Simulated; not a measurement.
# GdY, r2SCAN: a self-consistent calculation at fixed positions

Program: an electronic-structure code (development build), plane waves with its own PAW datasets. The cell is a known structure type with other elements put in, at an estimated volume. It was generated, and needn't be a real material.

## Input

Lengths are in Å, energies in eV and positions fractional. Keys for the starting density, mixing and convergence are left out.

```yaml
crystal:
  lattice:
    - [3.719571, 0.0, 0.0]
    - [0.0, 3.719571, 0.0]
    - [0.0, 0.0, 3.719571]
  atoms:
    - { symbol: Gd, position: [0.0, 0.0, 0.0] }
    - { symbol: "Y", position: [0.5, 0.5, 0.5] }
kpoints:
  mp_grid: { grid: [5, 5, 5], shift: [0.5, 0.5, 0.5] }
magnetization:
  spin_polarized: false
scf:
  occupations: { method: fermi_dirac }
  lower_state_search: "off"
hamiltonian:
  pseudopotentials: { kind: paw }
  xc: r2scan
basis:
  ecutwfc: 500
```

## Result

- Free energy: -13196.7242 eV per cell, -6598.3621 eV per atom (its zero depends on the PAW datasets)
- Energy extrapolated to zero smearing: -13196.6209 eV per cell
- Valence electrons: 29
- k-points at the start of the run: 10
- Spin: not polarised

Electrons near each atom are the smooth valence density's integral over a sphere (radii in Å: Gd 1.40, Y 1.40). The spheres may overlap, only waves up to 11 Å⁻¹ are summed, and the values aren't ionic charges.

| Atom | Electrons |
|---|---|
| Gd 1 | 16.06 |
| Y 2 | 9.07 |

Long-wave Fourier components of the smooth valence density, as its integral over the cell times exp(-iG·r), in electrons:

| h k l | d, Å | Re | Im |
|---|---|---|---|
| 0 0 1 | 3.720 | 5.81 | 0.00 |
| 0 1 0 | 3.720 | 5.81 | 0.00 |
| 1 0 0 | 3.720 | 5.81 | 0.00 |
| 0 1 1 | 2.630 | 13.7 | 0.00 |
| 0 1 -1 | 2.630 | 13.7 | 0.00 |
| 1 0 1 | 2.630 | 13.7 | 0.00 |
| 1 0 -1 | 2.630 | 13.7 | 0.00 |
| 1 1 0 | 2.630 | 13.7 | 0.00 |
| 1 -1 0 | 2.630 | 13.7 | 0.00 |
| 1 1 1 | 2.147 | 4.11 | 0.00 |
| 1 1 -1 | 2.147 | 4.11 | 0.00 |
| 1 -1 1 | 2.147 | 4.11 | 0.00 |
| 1 -1 -1 | 2.147 | 4.11 | 0.00 |
| 0 0 2 | 1.860 | 8.50 | 0.00 |

A later search on this cell and these settings reached a state 246 meV per atom lower, so the state above isn't the ground state.
